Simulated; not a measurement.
# Li4As2Si6, r2SCAN with spin-orbit coupling: a self-consistent calculation at fixed positions

Program: an electronic-structure code (development build), plane waves with its own PAW datasets. The cell is a known structure type with other elements put in, at an estimated volume. It was generated, and needn't be a real material.

## Input

Lengths are in Å, energies in eV and positions fractional. Keys for the starting density, mixing and convergence are left out.

```yaml
crystal:
  lattice:
    - [3.735962, 6.470874, 0.0]
    - [-3.735962, 6.470874, 0.0]
    - [0.0, 0.0, 3.915062]
  atoms:
    - { symbol: Li, position: [0.5, 0.5, 0.0] }
    - { symbol: Li, position: [0.5, 0.0, 0.0] }
    - { symbol: Li, position: [0.0, 0.5, 0.0] }
    - { symbol: As, position: [0.3333, 0.3334, 0.5] }
    - { symbol: As, position: [0.6666, 0.6667, 0.5] }
    - { symbol: Si, position: [0.16376, 0.16376, 0.5] }
    - { symbol: Si, position: [0.83624, 0.32752, 0.5] }
    - { symbol: Si, position: [0.67248, 0.16376, 0.5] }
    - { symbol: Si, position: [0.83624, 0.83624, 0.5] }
    - { symbol: Si, position: [0.16376, 0.67248, 0.5] }
    - { symbol: Si, position: [0.32752, 0.83624, 0.5] }
    - { symbol: Li, position: [0.0, 0.0, 0.0] }
kpoints:
  mp_grid: { grid: [3, 3, 5], shift: [0.0, 0.0, 0.0] }
magnetization:
  noncollinear: true
  spin_orbit: true
scf:
  occupations: { method: fermi_dirac }
hamiltonian:
  pseudopotentials: { kind: paw_fr }
  xc: r2scan
basis:
  ecutwfc: 500
```

## Result

- Free energy: -14373.4190 eV per cell, -1197.7849 eV per atom (its zero depends on the PAW datasets)
- Energy extrapolated to zero smearing: -14373.3681 eV per cell
- Valence electrons: 66
- k-points at the start of the run: 12
- Spin: spinor wavefunctions, with every site's spin moment under 0.01 μB

Electrons near each atom are the smooth valence density's integral over a sphere (radii in Å: Li 1.40, As 1.40, Si 1.40). The spheres may overlap, only waves up to 11 Å⁻¹ are summed, and the values aren't ionic charges.

| Atom | Electrons |
|---|---|
| Li 1 | 2.65 |
| Li 2 | 2.65 |
| Li 3 | 2.65 |
| As 4 | 14.68 |
| As 5 | 14.68 |
| Si 6 | 3.98 |
| Si 7 | 3.98 |
| Si 8 | 3.98 |
| Si 9 | 3.98 |
| Si 10 | 3.98 |
| Si 11 | 3.98 |
| Li 12 | 2.72 |

Long-wave Fourier components of the smooth valence density, as its integral over the cell times exp(-iG·r), in electrons:

| h k l | d, Å | Re | Im |
|---|---|---|---|
| 0 1 0 | 6.471 | -10.0 | 0.00 |
| 1 0 0 | 6.471 | -10.0 | 0.00 |
| 1 1 0 | 6.471 | -10.0 | 0.00 |
| 0 0 1 | 3.915 | -26.1 | 0.00 |
| 1 -1 0 | 3.736 | 19.3 | 0.01 |
| 1 2 0 | 3.736 | 19.3 | -0.01 |
| 2 1 0 | 3.736 | 19.3 | 0.01 |
| 0 1 1 | 3.350 | 9.12 | 0.00 |
| 0 1 -1 | 3.350 | 9.12 | 0.00 |
| 1 0 1 | 3.350 | 9.12 | 0.00 |
| 1 0 -1 | 3.350 | 9.12 | 0.00 |
| 1 1 1 | 3.350 | 9.12 | 0.00 |
| 1 1 -1 | 3.350 | 9.12 | 0.00 |
| 0 2 0 | 3.235 | -7.12 | 0.01 |

This state isn't known to be the ground state.
